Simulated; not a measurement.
# PtF6Ag, PBEsol: a self-consistent calculation at fixed positions

Program: an electronic-structure code (development build), plane waves with its own PAW datasets. The cell is a known structure type with other elements put in, then strained and with its atoms displaced. It was generated, and needn't be a real material.

## Input

Lengths are in Å, energies in eV and positions fractional. Keys for the starting density, mixing and convergence are left out.

```yaml
crystal:
  lattice:
    - [2.561041, 4.501171, 0.030259]
    - [-2.536978, 4.487279, 0.013223]
    - [0.007739, -2.972928, 4.776542]
  atoms:
    - { symbol: Pt, position: [0.934407, 0.981942, 0.961916] }
    - { symbol: F, position: [0.226851, 0.603791, 0.763647] }
    - { symbol: F, position: [0.875456, 0.211492, 0.747476] }
    - { symbol: F, position: [0.657009, 0.869576, 0.79267] }
    - { symbol: F, position: [0.792843, 0.333362, 0.264875] }
    - { symbol: F, position: [0.148298, 0.740292, 0.254224] }
    - { symbol: F, position: [0.34506, 0.143919, 0.250348] }
    - { symbol: Ag, position: [0.529603, 0.544384, 0.507877] }
kpoints:
  mp_grid: { grid: [4, 4, 4], shift: [0.0, 0.0, 0.0] }
magnetization:
  spin_polarized: false
scf:
  occupations: { method: cold, width: 0.0257 }
  lower_state_search: "off"
hamiltonian:
  pseudopotentials: { kind: paw }
  xc: pbesol
basis:
  ecutwfc: 420
```

## Result

- Free energy: -24695.8671 eV per cell, -3086.9834 eV per atom (its zero depends on the PAW datasets)
- Energy extrapolated to zero smearing: -24695.8667 eV per cell
- Valence electrons: 79
- k-points at the start of the run: 36
- Spin: not polarised

Electrons near each atom are the smooth valence density's integral over a sphere (radii in Å: Pt 1.40, F 0.96, Ag 1.40). The spheres may overlap, only waves up to 11 Å⁻¹ are summed, and the values aren't ionic charges.

| Atom | Electrons |
|---|---|
| Pt 1 | 18.64 |
| F 2 | 6.65 |
| F 3 | 6.72 |
| F 4 | 7.27 |
| F 5 | 6.76 |
| F 6 | 6.72 |
| F 7 | 6.61 |
| Ag 8 | 18.57 |

Long-wave Fourier components of the smooth valence density, as its integral over the cell times exp(-iG·r), in electrons:

| h k l | d, Å | Re | Im |
|---|---|---|---|
| 0 0 1 | 4.791 | -0.67 | 3.69 |
| 1 1 -1 | 4.277 | 1.09 | 11.3 |
| 1 0 0 | 4.259 | 1.19 | 7.19 |
| 0 1 0 | 4.227 | -0.10 | 3.78 |
| 1 1 0 | 3.827 | 28.7 | 2.17 |
| 0 1 -1 | 3.769 | 33.0 | -3.09 |
| 1 0 -1 | 3.762 | 32.4 | 0.32 |
| 1 0 1 | 2.809 | 12.3 | 3.70 |
| 1 1 -2 | 2.793 | 16.9 | -4.21 |
| 0 1 1 | 2.788 | 16.2 | 1.42 |
| 2 1 -1 | 2.589 | 6.08 | -1.73 |
| 1 2 -1 | 2.577 | 0.49 | -6.16 |
| 1 -1 0 | 2.549 | 7.29 | 7.49 |
| 1 1 1 | 2.432 | -7.59 | 11.7 |

This state isn't known to be the ground state.
